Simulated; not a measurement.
# La6P6, r2SCAN: a self-consistent calculation at fixed positions

Program: an electronic-structure code (development build), plane waves with its own PAW datasets. The cell is a known structure type with other elements put in, at an estimated volume. It was generated, and needn't be a real material.

## Input

Lengths are in Å, energies in eV and positions fractional. Keys for the starting density, mixing and convergence are left out.

```yaml
crystal:
  lattice:
    - [3.929949, 6.806869, 0.0]
    - [-3.929949, 6.806869, 0.0]
    - [0.0, 0.0, 5.91388]
  atoms:
    - { symbol: La, position: [0.685, 0.315, 0.5] }
    - { symbol: La, position: [0.315, 0.0, 0.5] }
    - { symbol: La, position: [0.0, 0.685, 0.5] }
    - { symbol: P, position: [0.0, 0.0, 0.3] }
    - { symbol: P, position: [0.0, 0.0, 0.7] }
    - { symbol: La, position: [0.35, 0.65, 0.0] }
    - { symbol: La, position: [0.65, 0.0, 0.0] }
    - { symbol: La, position: [0.0, 0.35, 0.0] }
    - { symbol: P, position: [0.3333, 0.3334, 0.199] }
    - { symbol: P, position: [0.3334, 0.3333, 0.801] }
    - { symbol: P, position: [0.6667, 0.6666, 0.199] }
    - { symbol: P, position: [0.6667, 0.6667, 0.801] }
kpoints:
  mp_grid: { grid: [3, 3, 3], shift: [0.0, 0.0, 0.0] }
magnetization:
  spin_polarized: false
scf:
  occupations: { method: gaussian, width: 0.0579 }
  lower_state_search: "off"
hamiltonian:
  pseudopotentials: { kind: paw }
  xc: r2scan
basis:
  ecutwfc: 500
```

## Result

- Free energy: -42158.5548 eV per cell, -3513.2129 eV per atom (its zero depends on the PAW datasets)
- Energy extrapolated to zero smearing: -42158.5391 eV per cell
- Valence electrons: 96
- k-points at the start of the run: 10
- Spin: not polarised

Electrons near each atom are the smooth valence density's integral over a sphere (radii in Å: La 1.40, P 1.39). The spheres may overlap, only waves up to 11 Å⁻¹ are summed, and the values aren't ionic charges.

| Atom | Electrons |
|---|---|
| La 1 | 8.25 |
| La 2 | 8.25 |
| La 3 | 8.25 |
| P 4 | 4.75 |
| P 5 | 4.75 |
| La 6 | 8.31 |
| La 7 | 8.31 |
| La 8 | 8.31 |
| P 9 | 4.70 |
| P 10 | 4.70 |
| P 11 | 4.70 |
| P 12 | 4.70 |

Long-wave Fourier components of the smooth valence density, as the integral over the cell of the density times exp(-iG·r), in electrons:

| h k l | d, Å | Re | Im |
|---|---|---|---|
| 0 1 0 | 6.807 | 0.26 | 0.00 |
| 1 1 0 | 6.807 | 0.26 | 0.00 |
| 1 0 0 | 6.807 | 0.26 | 0.00 |
| 0 0 1 | 5.914 | 2.53 | 0.00 |
| 0 1 1 | 4.464 | -6.63 | 0.00 |
| 0 1 -1 | 4.464 | -6.63 | 0.00 |
| 1 0 1 | 4.464 | -6.63 | 0.00 |
| 1 0 -1 | 4.464 | -6.63 | 0.00 |
| 1 1 1 | 4.464 | -6.63 | 0.00 |
| 1 1 -1 | 4.464 | -6.63 | 0.00 |
| 1 2 0 | 3.930 | -0.14 | 0.12 |
| 1 -1 0 | 3.930 | -0.14 | 0.12 |
| 2 1 0 | 3.930 | -0.14 | -0.12 |
| 0 2 0 | 3.403 | 0.10 | 0.00 |

This state isn't known to be the ground state.
